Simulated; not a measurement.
# S7AsP2K, a composed functional: a self-consistent calculation at fixed positions

Program: an electronic-structure code (development build), plane waves with its own PAW datasets. The cell is a known structure type with other elements put in, at an estimated volume. It was generated, and needn't be a real material.

## Input

Lengths are in Å, energies in eV and positions fractional. Keys for the starting density, mixing and convergence are left out.

```yaml
crystal:
  lattice:
    - [4.331798, 4.848861, 0.0]
    - [4.331798, -4.848861, 0.0]
    - [0.962208, 0.0, -6.339859]
  atoms:
    - { symbol: S, position: [0.68501, 0.63181, 0.2895] }
    - { symbol: S, position: [0.36819, 0.31499, 0.7105] }
    - { symbol: S, position: [0.014, 0.986, 0.0] }
    - { symbol: S, position: [0.8589, 0.5259, 0.8233] }
    - { symbol: S, position: [0.4741, 0.1411, 0.1767] }
    - { symbol: S, position: [0.181, 0.5426, 0.2334] }
    - { symbol: S, position: [0.4574, 0.819, 0.7666] }
    - { symbol: As, position: [0.5, 0.5, 0.0] }
    - { symbol: P, position: [0.94832, 0.65352, 0.0836] }
    - { symbol: P, position: [0.34648, 0.05168, 0.9164] }
    - { symbol: K, position: [0.893, 0.107, 0.5] }
kpoints:
  mp_grid: { grid: [3, 3, 3], shift: [0.0, 0.0, 0.0] }
magnetization:
  spin_polarized: false
scf:
  occupations: { method: fermi_dirac }
  lower_state_search: "off"
hamiltonian:
  pseudopotentials: { kind: paw }
  xc: { exchange: { b88: 0.31, slater: 0.69 }, correlation: pbe }
basis:
  ecutwfc: 420
```

## Result

- Free energy: -13812.7166 eV per cell, -1255.7015 eV per atom (its zero depends on the PAW datasets)
- Energy extrapolated to zero smearing: -13812.7165 eV per cell
- Valence electrons: 76
- k-points at the start of the run: 10
- Spin: not polarised

Electrons near each atom are the smooth valence density's integral over a sphere (radii in Å: S 1.32, As 1.40, P 1.39, K 1.40). The spheres may overlap, only waves up to 11 Å⁻¹ are summed, and the values aren't ionic charges.

| Atom | Electrons |
|---|---|
| S 1 | 5.39 |
| S 2 | 5.39 |
| S 3 | 5.41 |
| S 4 | 5.39 |
| S 5 | 5.39 |
| S 6 | 5.39 |
| S 7 | 5.39 |
| As 8 | 14.02 |
| P 9 | 5.50 |
| P 10 | 5.50 |
| K 11 | 7.78 |

Long-wave Fourier components of the smooth valence density, as its integral over the cell times exp(-iG·r), in electrons:

| h k l | d, Å | Re | Im |
|---|---|---|---|
| 0 1 0 | 6.420 | -10.9 | -0.44 |
| 1 0 0 | 6.420 | -10.9 | 0.44 |
| 0 0 1 | 6.340 | 20.5 | 0.00 |
| 1 -1 0 | 4.849 | 14.6 | -4.01 |
| 0 1 1 | 4.788 | -9.88 | 8.72 |
| 1 0 1 | 4.788 | -9.88 | -8.72 |
| 1 1 0 | 4.283 | 7.01 | 0.00 |
| 0 1 -1 | 4.277 | -14.0 | 2.13 |
| 1 0 -1 | 4.277 | -14.0 | -2.13 |
| 1 -1 1 | 3.852 | 8.64 | -12.2 |
| 1 -1 -1 | 3.852 | 8.64 | -12.2 |
| 1 1 1 | 3.825 | 9.96 | 0.00 |
| 1 1 -1 | 3.325 | -1.32 | 0.00 |
| 0 2 0 | 3.210 | 15.6 | -11.2 |

This state isn't known to be the ground state.
